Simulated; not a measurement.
# Cu2Ga2Se8Ge4Rh4, PBE: a self-consistent calculation at fixed positions

Program: an electronic-structure code (development build), plane waves with its own PAW datasets. The cell is a stack of two films. It was generated, and needn't be a real material.

## Input

Lengths are in Å, energies in eV and positions fractional. Keys for the starting density, mixing and convergence are left out.

```yaml
crystal:
  lattice:
    - [5.598248, 0.094607, 0.083057]
    - [-0.09442, -5.796019, 0.063462]
    - [0.173311, -0.132685, 12.58257]
  atoms:
    - { symbol: Cu, position: [0.555332, 0.04768, 0.27223] }
    - { symbol: Cu, position: [0.569785, 0.581801, 0.056048] }
    - { symbol: Ga, position: [0.064032, 0.564518, 0.262448] }
    - { symbol: Ga, position: [0.046167, 0.072516, 0.055392] }
    - { symbol: Se, position: [0.833808, 0.31617, 0.160463] }
    - { symbol: Se, position: [0.818144, 0.805797, 0.378185] }
    - { symbol: Se, position: [0.284889, 0.815614, 0.15829] }
    - { symbol: Se, position: [0.302819, 0.355477, 0.375591] }
    - { symbol: Ge, position: [0.1166, 0.220027, 0.544857] }
    - { symbol: Ge, position: [0.347798, 0.708276, 0.917213] }
    - { symbol: Ge, position: [0.839466, 0.704746, 0.534855] }
    - { symbol: Ge, position: [0.625427, 0.205096, 0.926347] }
    - { symbol: Rh, position: [0.743206, 0.590602, 0.856204] }
    - { symbol: Rh, position: [0.734681, 0.09191, 0.592333] }
    - { symbol: Rh, position: [0.235601, 0.10502, 0.854938] }
    - { symbol: Rh, position: [0.233693, 0.592158, 0.600446] }
    - { symbol: Se, position: [0.351718, 0.968667, 0.660069] }
    - { symbol: Se, position: [0.097624, 0.464262, 0.793721] }
    - { symbol: Se, position: [0.607386, 0.48198, 0.661511] }
    - { symbol: Se, position: [0.859543, 0.96981, 0.798904] }
kpoints:
  mp_grid: { grid: [3, 3, 2], shift: [0.5, 0.0, 0.5] }
magnetization:
  spin_polarized: false
scf:
  occupations: { method: fermi_dirac }
  lower_state_search: "off"
hamiltonian:
  pseudopotentials: { kind: paw }
  xc: pbe
basis:
  ecutwfc: 420
```

## Result

- Free energy: -107360.1545 eV per cell, -5368.0077 eV per atom (its zero depends on the PAW datasets)
- Energy extrapolated to zero smearing: -107360.0017 eV per cell
- Valence electrons: 316
- k-points at the start of the run: 9
- Spin: not polarised

Electrons near each atom are the smooth valence density's integral over a sphere (radii in Å: Cu 1.40, Ga 1.40, Se 1.40, Ge 1.40, Rh 1.40). The spheres may overlap, only waves up to 11 Å⁻¹ are summed, and the values aren't ionic charges.

| Atom | Electrons |
|---|---|
| Cu 1 | 18.35 |
| Cu 2 | 18.49 |
| Ga 3 | 12.41 |
| Ga 4 | 12.01 |
| Se 5 | 15.22 |
| Se 6 | 15.39 |
| Se 7 | 15.23 |
| Se 8 | 15.09 |
| Ge 9 | 13.23 |
| Ge 10 | 13.03 |
| Ge 11 | 13.55 |
| Ge 12 | 12.97 |
| Rh 13 | 16.61 |
| Rh 14 | 16.45 |
| Rh 15 | 16.52 |
| Rh 16 | 16.50 |
| Se 17 | 15.26 |
| Se 18 | 15.36 |
| Se 19 | 15.23 |
| Se 20 | 15.23 |

Long-wave Fourier components of the smooth valence density, as its integral over the cell times exp(-iG·r), in electrons:

| h k l | d, Å | Re | Im |
|---|---|---|---|
| 0 0 1 | 12.576 | 3.47 | 30.8 |
| 0 0 2 | 6.288 | -14.8 | -9.65 |
| 0 1 0 | 5.793 | -4.37 | 4.43 |
| 1 0 0 | 5.594 | -3.60 | 4.73 |
| 0 1 1 | 5.306 | -0.34 | -2.01 |
| 0 1 -1 | 5.217 | -4.48 | 3.81 |
| 1 0 1 | 5.168 | -11.9 | 5.35 |
| 1 0 -1 | 5.057 | -16.7 | -2.07 |
| 0 1 2 | 4.308 | -6.50 | 6.15 |
| 1 0 2 | 4.241 | -5.66 | 11.2 |
| 0 1 -2 | 4.214 | -9.21 | -0.12 |
| 0 0 3 | 4.192 | -11.3 | 40.1 |
| 1 0 -2 | 4.120 | -1.15 | -0.51 |
| 1 -1 0 | 4.093 | -0.36 | 7.59 |

This state isn't known to be the ground state.
